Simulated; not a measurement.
# Sr8, r2SCAN: a self-consistent calculation at fixed positions

Program: an electronic-structure code (development build), plane waves with its own PAW datasets. The cell is a slab in vacuum. It was generated, and needn't be a real material.

## Input

Lengths are in Å, energies in eV and positions fractional. Keys for the starting density, mixing and convergence are left out.

```yaml
crystal:
  lattice:
    - [4.343576, 0.0, 0.0]
    - [-2.392673, -3.707498, 0.0]
    - [0.0, 0.0, 39.494241]
  atoms:
    - { symbol: Sr, position: [0.683505, 0.319677, 0.047891] }
    - { symbol: Sr, position: [0.640897, 0.358606, 0.233156] }
    - { symbol: Sr, position: [0.74198, 0.531223, 0.417785] }
    - { symbol: Sr, position: [0.706089, 0.543506, 0.60374] }
    - { symbol: Sr, position: [0.356774, 0.69359, 0.133423] }
    - { symbol: Sr, position: [0.35812, 0.79718, 0.324422] }
    - { symbol: Sr, position: [0.253949, 0.80928, 0.513619] }
    - { symbol: Sr, position: [0.42709, 0.877708, 0.704862] }
kpoints:
  mp_grid: { grid: [5, 5, 1], shift: [0.0, 0.5, 0.0] }
magnetization:
  spin_polarized: false
scf:
  occupations: { method: fermi_dirac }
  lower_state_search: "off"
hamiltonian:
  pseudopotentials: { kind: paw }
  xc: r2scan
basis:
  ecutwfc: 500
```

## Result

- Free energy: -28440.0361 eV per cell, -3555.0045 eV per atom (its zero depends on the PAW datasets)
- Energy extrapolated to zero smearing: -28439.8644 eV per cell
- Valence electrons: 80
- k-points at the start of the run: 13
- Spin: not polarised

Electrons near each atom are the smooth valence density's integral over a sphere (radii in Å: Sr 1.40). The spheres may overlap, only waves up to 11 Å⁻¹ are summed, and the values aren't ionic charges.

| Atom | Electrons |
|---|---|
| Sr 1 | 7.93 |
| Sr 2 | 7.92 |
| Sr 3 | 7.92 |
| Sr 4 | 7.92 |
| Sr 5 | 7.93 |
| Sr 6 | 7.93 |
| Sr 7 | 7.93 |
| Sr 8 | 7.91 |

Long-wave Fourier components of the smooth valence density, as its integral over the cell times exp(-iG·r), in electrons:

| h k l | d, Å | Re | Im |
|---|---|---|---|
| 0 0 1 | 39.494 | -16.5 | -17.6 |
| 0 0 2 | 19.747 | 0.64 | -17.4 |
| 0 0 3 | 13.165 | 5.85 | -6.91 |
| 0 0 4 | 9.874 | 0.15 | -2.99 |
| 0 0 5 | 7.899 | -6.14 | -3.33 |
| 0 0 6 | 6.582 | -4.05 | -8.32 |
| 0 0 7 | 5.642 | 5.36 | -1.94 |
| 0 0 8 | 4.937 | 0.25 | 2.84 |
| 0 0 9 | 4.388 | -6.76 | -6.61 |
| 0 0 10 | 3.949 | 6.27 | -29.7 |
| 1 -1 0 | 3.844 | -19.5 | -13.5 |
| 1 -1 1 | 3.826 | -2.55 | 12.4 |
| 1 -1 -1 | 3.826 | 2.58 | 3.08 |
| 1 -1 2 | 3.773 | 2.42 | -4.11 |

This state isn't known to be the ground state.
